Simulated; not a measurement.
# Pd6O6, revPBE +U: a self-consistent calculation at fixed positions

Program: an electronic-structure code (development build), plane waves with its own PAW datasets. The cell is a known structure type with other elements put in, then strained and with its atoms displaced. It was generated, and needn't be a real material.

## Input

Lengths are in Å, energies in eV and positions fractional. Keys for the starting density, mixing and convergence are left out.

```yaml
crystal:
  lattice:
    - [2.733188, -4.761101, 0.181856]
    - [-2.792624, 1.336295, 5.724755]
    - [-2.799769, -4.799542, 0.21799]
  atoms:
    - { symbol: Pd, position: [0.508011, 0.007036, 0.996684] }
    - { symbol: Pd, position: [0.014212, 0.001935, 0.496119] }
    - { symbol: Pd, position: [0.504695, 0.00115, 0.500553] }
    - { symbol: Pd, position: [0.994398, 0.991599, 0.003864] }
    - { symbol: Pd, position: [0.31878, 0.499983, 0.846635] }
    - { symbol: Pd, position: [0.658662, 0.483888, 0.178301] }
    - { symbol: O, position: [0.246837, 0.846542, 0.879767] }
    - { symbol: O, position: [0.717083, 0.847177, 0.882829] }
    - { symbol: O, position: [0.714151, 0.839163, 0.402719] }
    - { symbol: O, position: [0.752439, 0.144385, 0.130698] }
    - { symbol: O, position: [0.284841, 0.153505, 0.587194] }
    - { symbol: O, position: [0.276068, 0.149958, 0.122522] }
kpoints:
  mp_grid: { grid: [4, 3, 4], shift: [0.5, 0.5, 0.5] }
magnetization:
  spin_polarized: false
scf:
  occupations: { method: fermi_dirac }
  lower_state_search: "off"
hamiltonian:
  pseudopotentials: { kind: paw }
  xc: revpbe
  hubbard:
    projectors: all-electron-ortho-atomic
    sites: [{ species: Pd, l: d, u_eff: 3.34 }]
basis:
  ecutwfc: 420
```

## Result

- Free energy: -45248.8975 eV per cell, -3770.7415 eV per atom (its zero depends on the PAW datasets)
- Energy extrapolated to zero smearing: -45248.7582 eV per cell
- Valence electrons: 144
- k-points at the start of the run: 24
- Spin: not polarised

Electrons near each atom are the smooth valence density's integral over a sphere (radii in Å: Pd 1.40, O 0.95). The spheres may overlap, only waves up to 11 Å⁻¹ are summed, and the values aren't ionic charges.

| Atom | Electrons |
|---|---|
| Pd 1 | 19.33 |
| Pd 2 | 19.15 |
| Pd 3 | 19.88 |
| Pd 4 | 19.12 |
| Pd 5 | 17.01 |
| Pd 6 | 17.04 |
| O 7 | 5.99 |
| O 8 | 5.99 |
| O 9 | 5.95 |
| O 10 | 6.06 |
| O 11 | 6.02 |
| O 12 | 6.04 |

Eigenvalues of the Hubbard occupation matrices (for one spin):

- Pd 1 4d: 0.51 0.92 0.96 0.96 0.98
- Pd 2 4d: 0.51 0.91 0.97 0.97 0.98
- Pd 3 4d: 0.51 0.91 0.95 0.96 0.98
- Pd 4 4d: 0.57 0.62 0.98 0.98 0.99
- Pd 5 4d: 0.87 0.94 0.97 0.98 0.99
- Pd 6 4d: 0.85 0.95 0.97 0.98 0.99

Long-wave Fourier components of the smooth valence density, as the integral over the cell of the density times exp(-iG·r), in electrons:

| h k l | d, Å | Re | Im |
|---|---|---|---|
| 0 1 0 | 5.758 | 50.0 | -1.38 |
| 1 0 1 | 4.697 | 21.9 | 0.93 |
| 0 0 1 | 4.575 | 21.0 | -2.17 |
| 1 -1 0 | 4.551 | 18.9 | -0.52 |
| 0 1 1 | 4.301 | -18.9 | 0.52 |
| 1 0 0 | 4.223 | -17.9 | -0.66 |
| 1 -1 1 | 4.035 | -18.7 | 0.56 |
| 1 1 1 | 3.341 | -2.70 | 2.05 |
| 1 -2 0 | 3.150 | -0.71 | -1.49 |
| 0 1 -1 | 3.134 | -1.98 | 0.00 |
| 0 2 0 | 2.879 | 58.3 | 1.70 |
| 0 2 1 | 2.879 | 5.33 | 1.01 |
| 1 1 0 | 2.838 | 3.06 | 2.48 |
| 1 0 2 | 2.772 | 13.7 | -2.96 |

This state isn't known to be the ground state.
